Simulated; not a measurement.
# O8P2Sc2, a composed functional: a self-consistent calculation at fixed positions

Program: an electronic-structure code (development build), plane waves with its own PAW datasets. The cell is a slab in vacuum. It was generated, and needn't be a real material.

## Input

Lengths are in Å, energies in eV and positions fractional. Keys for the starting density, mixing and convergence are left out.

```yaml
crystal:
  lattice:
    - [6.558894, 0.0, 0.0]
    - [0.005466, 6.55671, 0.0]
    - [0.0, 0.0, 19.39116615]
  atoms:
    - { symbol: O, position: [0.951113, 0.244603, 0.51487667] }
    - { symbol: O, position: [0.258735, 0.045665, 0.43940705] }
    - { symbol: O, position: [0.958481, 0.855799, 0.51472239] }
    - { symbol: O, position: [0.647371, 0.0417, 0.43834393] }
    - { symbol: O, position: [0.45076, 0.8537, 0.53195195] }
    - { symbol: O, position: [0.255596, 0.549002, 0.45616346] }
    - { symbol: O, position: [0.45082, 0.241572, 0.53189832] }
    - { symbol: O, position: [0.644204, 0.550056, 0.4575572] }
    - { symbol: P, position: [0.949276, 0.047991, 0.56165607] }
    - { symbol: P, position: [0.445028, 0.052522, 0.48536211] }
    - { symbol: Sc, position: [0.453499, 0.546816, 0.56079793] }
    - { symbol: Sc, position: [0.951148, 0.54526, 0.48903343] }
kpoints:
  mp_grid: { grid: [3, 3, 1], shift: [0.5, 0.5, 0.0] }
magnetization:
  spin_polarized: false
scf:
  occupations: { method: gaussian, width: 0.1766 }
  lower_state_search: "off"
hamiltonian:
  pseudopotentials: { kind: paw }
  xc: { exchange: r2scan, correlation: pbe }
efield:
  axis: 3
  dipole_correction: true
  amplitude: 0.115
basis:
  ecutwfc: 500
```

## Result

- Free energy: -10345.5211 eV per cell, -862.1268 eV per atom (its zero depends on the PAW datasets)
- Energy extrapolated to zero smearing: -10345.4072 eV per cell
- Valence electrons: 80
- k-points at the start of the run: 5
- Spin: not polarised

Electrons near each atom are the smooth valence density's integral over a sphere (radii in Å: O 0.95, P 1.39, Sc 1.40). The spheres may overlap, only waves up to 11 Å⁻¹ are summed, and the values aren't ionic charges.

| Atom | Electrons |
|---|---|
| O 1 | 5.84 |
| O 2 | 5.78 |
| O 3 | 5.84 |
| O 4 | 5.64 |
| O 5 | 5.86 |
| O 6 | 5.42 |
| O 7 | 5.93 |
| O 8 | 5.43 |
| P 9 | 6.44 |
| P 10 | 9.27 |
| Sc 11 | 9.43 |
| Sc 12 | 9.68 |

Long-wave Fourier components of the smooth valence density, as its integral over the cell times exp(-iG·r), in electrons:

| h k l | d, Å | Re | Im |
|---|---|---|---|
| 0 0 1 | 19.391 | -76.3 | 0.06 |
| 0 0 2 | 9.696 | 65.9 | 0.04 |
| 1 0 0 | 6.559 | -7.52 | -2.65 |
| 0 1 0 | 6.557 | -2.47 | 0.84 |
| 0 0 3 | 6.464 | -51.1 | -0.29 |
| 1 0 1 | 6.213 | 6.75 | 1.57 |
| 1 0 -1 | 6.213 | 6.39 | 3.14 |
| 0 1 1 | 6.211 | 2.47 | -2.35 |
| 0 1 -1 | 6.211 | 3.05 | 0.53 |
| 1 0 2 | 5.433 | -4.25 | 0.13 |
| 1 0 -2 | 5.433 | -3.45 | -3.16 |
| 0 1 2 | 5.431 | -3.00 | 3.45 |
| 0 1 -2 | 5.431 | -3.91 | -1.32 |
| 0 0 4 | 4.848 | 34.7 | 0.48 |

This state isn't known to be the ground state.
